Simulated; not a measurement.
# Er6P8, a composed functional +U: a self-consistent calculation at fixed positions

Program: an electronic-structure code (development build), plane waves with its own PAW datasets. The cell is a known structure type with other elements put in, then strained and with its atoms displaced. It was generated, and needn't be a real material.

## Input

Lengths are in Å, energies in eV and positions fractional. Keys for the starting density, mixing and convergence are left out.

```yaml
crystal:
  lattice:
    - [0.046212, 8.5448, 2.806811]
    - [0.096088, -0.043962, 5.744417]
    - [6.989133, 0.020473, -2.754546]
  atoms:
    - { symbol: Er, position: [0.998274, 0.255553, 0.999858] }
    - { symbol: Er, position: [0.505362, 0.497826, 0.503376] }
    - { symbol: P, position: [0.991542, 0.828066, 0.158952] }
    - { symbol: P, position: [0.001024, 0.660812, 0.830093] }
    - { symbol: P, position: [0.509847, 0.92422, 0.34995] }
    - { symbol: P, position: [0.495238, 0.089807, 0.670908] }
    - { symbol: Er, position: [0.160786, 0.157773, 0.485797] }
    - { symbol: Er, position: [0.833292, 0.838064, 0.498845] }
    - { symbol: Er, position: [0.663188, 0.918986, 0.998611] }
    - { symbol: Er, position: [0.332166, 0.590554, 0.992155] }
    - { symbol: P, position: [0.846359, 0.433356, 0.692263] }
    - { symbol: P, position: [0.151103, 0.598751, 0.30999] }
    - { symbol: P, position: [0.342228, 0.992903, 0.819222] }
    - { symbol: P, position: [0.650955, 0.526624, 0.18123] }
kpoints:
  mp_grid: { grid: [2, 4, 3], shift: [0.5, 0.5, 0.5] }
magnetization:
  spin_polarized: false
scf:
  occupations: { method: fermi_dirac }
hamiltonian:
  pseudopotentials: { kind: paw }
  xc: { exchange: slater, correlation: pbe }
  hubbard:
    projectors: all-electron-ortho-atomic
    sites: [{ species: Er, l: f, u: 4.3, j: 0.48 }]
basis:
  ecutwfc: 420
```

## Result

- Free energy: -76380.0521 eV per cell, -5455.7180 eV per atom (its zero depends on the PAW datasets)
- Energy extrapolated to zero smearing: -76379.9590 eV per cell
- Valence electrons: 172
- k-points at the start of the run: 12
- Spin: not polarised

Electrons near each atom are the smooth valence density's integral over a sphere (radii in Å: Er 1.40, P 1.39). The spheres may overlap, only waves up to 11 Å⁻¹ are summed, and the values aren't ionic charges.

| Atom | Electrons |
|---|---|
| Er 1 | 19.98 |
| Er 2 | 19.96 |
| P 3 | 4.68 |
| P 4 | 4.67 |
| P 5 | 4.64 |
| P 6 | 4.68 |
| Er 7 | 19.95 |
| Er 8 | 19.97 |
| Er 9 | 19.97 |
| Er 10 | 19.97 |
| P 11 | 4.55 |
| P 12 | 4.53 |
| P 13 | 4.50 |
| P 14 | 4.44 |

Eigenvalues of the Hubbard occupation matrices (for one spin):

- Er 1 4f: 0.01 0.97 0.98 0.98 0.99 1.00 1.00
- Er 2 4f: 0.01 0.97 0.98 0.99 0.99 1.00 1.00
- Er 7 4f: 0.01 0.98 0.98 0.98 0.99 0.99 1.00
- Er 8 4f: 0.01 0.97 0.98 0.98 0.99 0.99 1.00
- Er 9 4f: 0.01 0.98 0.98 0.98 0.99 0.99 1.00
- Er 10 4f: 0.01 0.98 0.98 0.98 0.99 0.99 1.00

Long-wave Fourier components of the smooth valence density, as its integral over the cell times exp(-iG·r), in electrons:

| h k l | d, Å | Re | Im |
|---|---|---|---|
| 1 0 0 | 8.566 | 0.51 | 1.30 |
| 0 0 1 | 7.034 | 0.40 | 0.12 |
| 1 0 -1 | 5.436 | 3.76 | 0.80 |
| 1 0 1 | 5.436 | 3.19 | -3.04 |
| 0 1 0 | 5.153 | 1.01 | 7.75 |
| 1 1 0 | 5.111 | -5.69 | -1.32 |
| 0 1 -1 | 5.043 | -7.12 | 2.36 |
| 1 1 -1 | 5.004 | -0.83 | 5.20 |
| 2 0 0 | 4.283 | 9.23 | -1.95 |
| 1 -1 0 | 3.944 | 39.0 | 40.4 |
| 1 -1 1 | 3.894 | -44.1 | 40.1 |
| 2 1 0 | 3.888 | -41.6 | -42.2 |
| 2 1 -1 | 3.840 | 39.5 | -41.2 |
| 2 0 -1 | 3.658 | 9.57 | 1.14 |

This state isn't known to be the ground state.
